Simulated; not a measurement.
# Br2P6S6, r2SCAN: a self-consistent calculation at fixed positions

Program: an electronic-structure code (development build), plane waves with its own PAW datasets. The cell is a known structure type with other elements put in, at an estimated volume. It was generated, and needn't be a real material.

## Input

Lengths are in Å, energies in eV and positions fractional. Keys for the starting density, mixing and convergence are left out.

```yaml
crystal:
  lattice:
    - [6.56062, 0.0, 0.0]
    - [-0.506751, 6.541018, 0.0]
    - [-0.506751, -0.547529, 6.518066]
  atoms:
    - { symbol: Br, position: [0.18894, 0.18894, 0.18894] }
    - { symbol: Br, position: [0.81106, 0.81106, 0.81106] }
    - { symbol: P, position: [0.22024, 0.40792, 0.54803] }
    - { symbol: P, position: [0.54803, 0.22024, 0.40792] }
    - { symbol: P, position: [0.40792, 0.54803, 0.22024] }
    - { symbol: P, position: [0.77976, 0.59208, 0.45197] }
    - { symbol: P, position: [0.45197, 0.77976, 0.59208] }
    - { symbol: P, position: [0.59208, 0.45197, 0.77976] }
    - { symbol: S, position: [0.37551, 0.13347, 0.7199] }
    - { symbol: S, position: [0.7199, 0.37551, 0.13347] }
    - { symbol: S, position: [0.13347, 0.7199, 0.37551] }
    - { symbol: S, position: [0.62449, 0.86653, 0.2801] }
    - { symbol: S, position: [0.2801, 0.62449, 0.86653] }
    - { symbol: S, position: [0.86653, 0.2801, 0.62449] }
kpoints:
  mp_grid: { grid: [3, 3, 3], shift: [0.5, 0.5, 0.5] }
magnetization:
  spin_polarized: false
scf:
  occupations: { method: fermi_dirac }
  lower_state_search: "off"
hamiltonian:
  pseudopotentials: { kind: paw }
  xc: r2scan
basis:
  ecutwfc: 500
```

## Result

- Free energy: -15568.7079 eV per cell, -1112.0506 eV per atom (its zero depends on the PAW datasets)
- Energy extrapolated to zero smearing: -15568.5890 eV per cell
- Valence electrons: 80
- k-points at the start of the run: 6
- Spin: not polarised

Electrons near each atom are the smooth valence density's integral over a sphere (radii in Å: Br 1.40, P 1.39, S 1.32). The spheres may overlap, only waves up to 11 Å⁻¹ are summed, and the values aren't ionic charges.

| Atom | Electrons |
|---|---|
| Br 1 | 6.07 |
| Br 2 | 6.07 |
| P 3 | 4.41 |
| P 4 | 4.41 |
| P 5 | 4.41 |
| P 6 | 4.41 |
| P 7 | 4.41 |
| P 8 | 4.41 |
| S 9 | 5.27 |
| S 10 | 5.27 |
| S 11 | 5.27 |
| S 12 | 5.27 |
| S 13 | 5.27 |
| S 14 | 5.27 |

Long-wave Fourier components of the smooth valence density, as its integral over the cell times exp(-iG·r), in electrons:

| h k l | d, Å | Re | Im |
|---|---|---|---|
| 0 1 0 | 6.518 | -10.5 | 0.00 |
| 1 0 0 | 6.518 | -10.5 | 0.00 |
| 0 0 1 | 6.518 | -10.5 | 0.00 |
| 0 1 -1 | 4.815 | 1.76 | 0.00 |
| 1 -1 0 | 4.815 | 1.76 | 0.00 |
| 1 0 -1 | 4.815 | 1.76 | 0.00 |
| 0 1 1 | 4.427 | -0.77 | 0.00 |
| 1 1 0 | 4.427 | -0.77 | 0.00 |
| 1 0 1 | 4.427 | -0.77 | 0.00 |
| 1 1 -1 | 3.873 | 5.27 | 0.00 |
| 1 -1 1 | 3.873 | 5.27 | 0.00 |
| 1 -1 -1 | 3.873 | 5.27 | 0.00 |
| 1 1 1 | 3.483 | 1.70 | 0.00 |
| 0 2 0 | 3.259 | -9.39 | 0.00 |

This state isn't known to be the ground state.
